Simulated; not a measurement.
# BaAlSiH, PBE with spin-orbit coupling: a self-consistent calculation at fixed positions

Program: an electronic-structure code (development build), plane waves with its own PAW datasets. The cell is a known structure type with other elements put in, at an estimated volume. It was generated, and needn't be a real material.

## Input

Lengths are in Å, energies in eV and positions fractional. Keys for the starting density, mixing and convergence are left out.

```yaml
crystal:
  lattice:
    - [2.162933, 3.746308, 0.0]
    - [-2.162933, 3.746308, 0.0]
    - [0.0, 0.0, 5.193281]
  atoms:
    - { symbol: Ba, position: [0.0, 0.0, 0.0] }
    - { symbol: Al, position: [0.66667, 0.66666, 0.5395] }
    - { symbol: Si, position: [0.33333, 0.33334, 0.4551] }
    - { symbol: H, position: [0.66667, 0.66666, 0.8703] }
kpoints:
  mp_grid: { grid: [5, 5, 4], shift: [0.0, 0.0, 0.5] }
magnetization:
  noncollinear: true
  spin_orbit: true
scf:
  occupations: { method: fermi_dirac }
hamiltonian:
  pseudopotentials: { kind: paw_fr }
  xc: pbe
basis:
  ecutwfc: 420
```

## Result

- Free energy: -7145.2888 eV per cell, -1786.3222 eV per atom (its zero depends on the PAW datasets)
- Energy extrapolated to zero smearing: -7145.2880 eV per cell
- Valence electrons: 18
- k-points at the start of the run: 14
- Spin: spinor wavefunctions, with every site's spin moment under 0.01 μB

Electrons near each atom are the smooth valence density's integral over a sphere (radii in Å: Ba 1.40, Al 1.40, Si 1.40, H 0.66). The spheres may overlap, only waves up to 11 Å⁻¹ are summed, and the values aren't ionic charges.

| Atom | Electrons |
|---|---|
| Ba 1 | 7.39 |
| Al 2 | 2.20 |
| Si 3 | 3.30 |
| H 4 | 0.69 |

Long-wave Fourier components of the smooth valence density, as its integral over the cell times exp(-iG·r), in electrons:

| h k l | d, Å | Re | Im |
|---|---|---|---|
| 0 0 1 | 5.193 | 2.98 | 0.34 |
| 0 1 0 | 3.746 | 2.93 | -0.04 |
| 1 0 0 | 3.746 | 2.93 | -0.04 |
| 1 1 0 | 3.746 | 2.93 | 0.04 |
| 0 1 1 | 3.038 | 3.16 | 0.78 |
| 0 1 -1 | 3.038 | 4.93 | 1.14 |
| 1 0 1 | 3.038 | 3.16 | 0.78 |
| 1 0 -1 | 3.038 | 4.93 | 1.14 |
| 1 1 1 | 3.038 | 4.93 | -1.14 |
| 1 1 -1 | 3.038 | 3.16 | -0.78 |
| 0 0 2 | 2.597 | 3.10 | 0.90 |
| 1 2 0 | 2.163 | 1.97 | 0.00 |
| 1 -1 0 | 2.163 | 1.97 | 0.00 |
| 2 1 0 | 2.163 | 1.97 | 0.00 |

This state isn't known to be the ground state.
